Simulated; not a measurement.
# Se4Pd2O10, PBE: a self-consistent calculation at fixed positions

Program: an electronic-structure code (development build), plane waves with its own PAW datasets. The cell is a slab in vacuum. It was generated, and needn't be a real material.

## Input

Lengths are in Å, energies in eV and positions fractional. Keys for the starting density, mixing and convergence are left out.

```yaml
crystal:
  lattice:
    - [7.06421, 0.0, 0.0]
    - [1.951253, -6.47215, 0.0]
    - [0.0, 0.0, 17.417442]
  atoms:
    - { symbol: Se, position: [0.322738, 0.68333, 0.041219] }
    - { symbol: Se, position: [0.213484, 0.134772, 0.125777] }
    - { symbol: Se, position: [0.697355, 0.203093, 0.069143] }
    - { symbol: Se, position: [0.883957, 0.411059, 0.290556] }
    - { symbol: Pd, position: [0.546556, 0.771176, 0.202678] }
    - { symbol: Pd, position: [0.041975, 0.776402, 0.207782] }
    - { symbol: O, position: [0.521756, 0.633872, 0.098633] }
    - { symbol: O, position: [0.041103, 0.056753, 0.177658] }
    - { symbol: O, position: [0.500963, 0.233806, 0.013954] }
    - { symbol: O, position: [0.054567, 0.484835, 0.235524] }
    - { symbol: O, position: [0.260114, 0.946554, 0.040866] }
    - { symbol: O, position: [0.768758, 0.925096, 0.075536] }
    - { symbol: O, position: [0.148696, 0.631445, 0.097287] }
    - { symbol: O, position: [0.40159, 0.058876, 0.17505] }
    - { symbol: O, position: [0.870146, 0.242403, 0.013895] }
    - { symbol: O, position: [0.68949, 0.480827, 0.234471] }
kpoints:
  mp_grid: { grid: [3, 3, 1], shift: [0.0, 0.0, 0.0] }
magnetization:
  spin_polarized: false
scf:
  occupations: { method: fermi_dirac }
  lower_state_search: "off"
hamiltonian:
  pseudopotentials: { kind: paw }
  xc: pbe
basis:
  ecutwfc: 420
```

## Result

- Free energy: -41475.1717 eV per cell, -2592.1982 eV per atom (its zero depends on the PAW datasets)
- Energy extrapolated to zero smearing: -41474.9916 eV per cell
- Valence electrons: 160
- k-points at the start of the run: 5
- Spin: not polarised

Electrons near each atom are the smooth valence density's integral over a sphere (radii in Å: Se 1.40, Pd 1.40, O 0.95). The spheres may overlap, only waves up to 11 Å⁻¹ are summed, and the values aren't ionic charges.

| Atom | Electrons |
|---|---|
| Se 1 | 16.83 |
| Se 2 | 16.82 |
| Se 3 | 16.87 |
| Se 4 | 16.17 |
| Pd 5 | 17.29 |
| Pd 6 | 17.21 |
| O 7 | 5.73 |
| O 8 | 5.75 |
| O 9 | 5.68 |
| O 10 | 5.70 |
| O 11 | 5.76 |
| O 12 | 5.48 |
| O 13 | 5.68 |
| O 14 | 5.97 |
| O 15 | 5.68 |
| O 16 | 5.77 |

Long-wave Fourier components of the smooth valence density, as its integral over the cell times exp(-iG·r), in electrons:

| h k l | d, Å | Re | Im |
|---|---|---|---|
| 0 0 1 | 17.417 | 85.7 | -106 |
| 0 0 2 | 8.709 | -13.7 | -76.6 |
| 1 0 0 | 6.763 | 3.57 | -4.12 |
| 0 1 0 | 6.472 | 3.30 | 9.09 |
| 1 0 1 | 6.305 | -13.2 | -25.0 |
| 1 0 -1 | 6.305 | -14.3 | -0.93 |
| 0 1 1 | 6.067 | 30.7 | 3.74 |
| 0 1 -1 | 6.067 | 3.15 | -1.63 |
| 0 0 3 | 5.806 | -11.7 | -12.1 |
| 1 1 0 | 5.543 | 16.8 | -22.2 |
| 1 0 2 | 5.342 | -40.9 | 0.37 |
| 1 0 -2 | 5.342 | -6.17 | -19.3 |
| 1 1 1 | 5.282 | 1.26 | 3.77 |
| 1 1 -1 | 5.282 | 47.2 | -0.61 |

This state isn't known to be the ground state.
